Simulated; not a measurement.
# Tm2Cs2Pt6Zn2, r2SCAN: a self-consistent calculation at fixed positions

Program: an electronic-structure code (development build), plane waves with its own PAW datasets. The cell is a known structure type with other elements put in, at an estimated volume. It was generated, and needn't be a real material.

## Input

Lengths are in Å, energies in eV and positions fractional. Keys for the starting density, mixing and convergence are left out.

```yaml
crystal:
  lattice:
    - [3.836399, 0.0, 0.0]
    - [1.918199, -7.396565, 0.0]
    - [0.0, 0.0, -10.112612]
  atoms:
    - { symbol: Tm, position: [0.0, 0.0, 0.0] }
    - { symbol: Tm, position: [0.0, 0.0, 0.5] }
    - { symbol: Cs, position: [0.7413, 0.5174, 0.75] }
    - { symbol: Cs, position: [0.2587, 0.4826, 0.25] }
    - { symbol: Pt, position: [0.38229, 0.23542, 0.94409] }
    - { symbol: Pt, position: [0.61771, 0.76458, 0.44409] }
    - { symbol: Pt, position: [0.61771, 0.76458, 0.05591] }
    - { symbol: Pt, position: [0.38229, 0.23542, 0.55591] }
    - { symbol: Pt, position: [0.05456, 0.89088, 0.75] }
    - { symbol: Pt, position: [0.94544, 0.10912, 0.25] }
    - { symbol: Zn, position: [0.45985, 0.0803, 0.75] }
    - { symbol: Zn, position: [0.54015, 0.9197, 0.25] }
kpoints:
  mp_grid: { grid: [5, 3, 2], shift: [0.0, 0.5, 0.0] }
magnetization:
  spin_polarized: false
scf:
  occupations: { method: gaussian, width: 0.0891 }
  lower_state_search: standard
hamiltonian:
  pseudopotentials: { kind: paw }
  xc: r2scan
basis:
  ecutwfc: 500
```

## Result

- Free energy: -119087.9482 eV per cell, -9923.9957 eV per atom (its zero depends on the PAW datasets)
- Energy extrapolated to zero smearing: -119087.8809 eV per cell
- Valence electrons: 196
- k-points at the start of the run: 16
- Spin: not polarised

Electrons near each atom are the smooth valence density's integral over a sphere (radii in Å: Tm 1.40, Cs 1.40, Pt 1.40, Zn 1.40). The spheres may overlap, only waves up to 11 Å⁻¹ are summed, and the values aren't ionic charges.

| Atom | Electrons |
|---|---|
| Tm 1 | 21.24 |
| Tm 2 | 21.24 |
| Cs 3 | 6.73 |
| Cs 4 | 6.73 |
| Pt 5 | 17.15 |
| Pt 6 | 17.15 |
| Pt 7 | 17.15 |
| Pt 8 | 17.15 |
| Pt 9 | 17.19 |
| Pt 10 | 17.19 |
| Zn 11 | 12.15 |
| Zn 12 | 12.15 |

Long-wave Fourier components of the smooth valence density, as its integral over the cell times exp(-iG·r), in electrons:

| h k l | d, Å | Re | Im |
|---|---|---|---|
| 0 1 0 | 7.397 | 79.3 | 0.00 |
| 0 1 1 | 5.970 | 10.8 | 0.00 |
| 0 1 -1 | 5.970 | -10.8 | 0.00 |
| 0 0 2 | 5.056 | 22.5 | 0.00 |
| 0 1 2 | 4.174 | 11.9 | 0.00 |
| 0 1 -2 | 4.174 | 11.9 | 0.00 |
| 1 1 0 | 3.714 | 2.54 | 0.00 |
| 1 0 0 | 3.714 | 2.56 | 0.00 |
| 0 2 0 | 3.698 | 7.64 | 0.00 |
| 1 1 1 | 3.486 | -16.6 | 0.00 |
| 1 1 -1 | 3.486 | 16.6 | 0.00 |
| 1 0 1 | 3.486 | 16.6 | 0.00 |
| 1 0 -1 | 3.486 | -16.6 | 0.00 |
| 0 2 1 | 3.473 | -3.93 | 0.00 |

This state isn't known to be the ground state.
